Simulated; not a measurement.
# HfFH2, a composed functional: a self-consistent calculation at fixed positions

Program: an electronic-structure code (development build), plane waves with its own PAW datasets. The system is an isolated atom, molecule or cluster in a periodic box.

## Input

Lengths are in Å, energies in eV and positions fractional. Keys for the starting density, mixing and convergence are left out.

```yaml
crystal:
  lattice:
    - [13.328751, 0.0, 0.0]
    - [0.0, 14.226104, 0.0]
    - [0.0, 0.0, 12.504208]
  atoms:
    - { symbol: Hf, position: [0.555101815, 0.533831953, 0.55150432] }
    - { symbol: F, position: [0.568523318, 0.378545443, 0.485500281] }
    - { symbol: H, position: [0.404030882, 0.554035373, 0.569326822] }
    - { symbol: H, position: [0.595969118, 0.621454557, 0.430673178] }
kpoints:
  mp_grid: { grid: [1, 1, 1], shift: [0.0, 0.0, 0.0] }
magnetization:
  spin_polarized: false
scf:
  occupations: { method: gaussian, width: 0.0845 }
  lower_state_search: "off"
hamiltonian:
  pseudopotentials: { kind: paw }
  xc: { exchange: { rpbe: 0.27, slater: 0.73 }, correlation: lyp }
total_charge: -1
basis:
  ecutwfc: 420
```

## Result

- Free energy: -16293.2746 eV per cell, -4073.3187 eV per atom (its zero depends on the PAW datasets)
- Energy extrapolated to zero smearing: -16293.2555 eV per cell
- Valence electrons: 36
- k-points at the start of the run: 1
- Spin: not polarised

Electrons near each atom are the smooth valence density's integral over a sphere (radii in Å: Hf 1.40, F 0.96, H 0.66). The spheres may overlap, only waves up to 11 Å⁻¹ are summed, and the values aren't ionic charges.

| Atom | Electrons |
|---|---|
| Hf 1 | 23.62 |
| F 2 | 6.57 |
| H 3 | 0.60 |
| H 4 | 0.61 |

Long-wave Fourier components of the smooth valence density, as its integral over the cell times exp(-iG·r), in electrons:

| h k l | d, Å | Re | Im |
|---|---|---|---|
| 0 1 0 | 14.226 | -32.0 | 1.60 |
| 1 0 0 | 13.329 | -32.3 | 11.8 |
| 0 0 1 | 12.504 | -33.1 | 7.56 |
| 1 1 0 | 9.727 | 28.9 | -11.7 |
| 1 -1 0 | 9.727 | 28.9 | -8.90 |
| 0 1 1 | 9.392 | 27.5 | -8.46 |
| 0 1 -1 | 9.392 | 31.5 | 6.40 |
| 1 0 1 | 9.119 | 27.9 | -17.6 |
| 1 0 -1 | 9.119 | 31.9 | -4.02 |
| 1 1 1 | 7.677 | -23.1 | 16.6 |
| 1 1 -1 | 7.677 | -30.8 | 4.19 |
| 1 -1 1 | 7.677 | -26.3 | 15.7 |
| 1 -1 -1 | 7.677 | -26.7 | 1.32 |
| 0 2 0 | 7.113 | 22.6 | -4.69 |

This state isn't known to be the ground state.
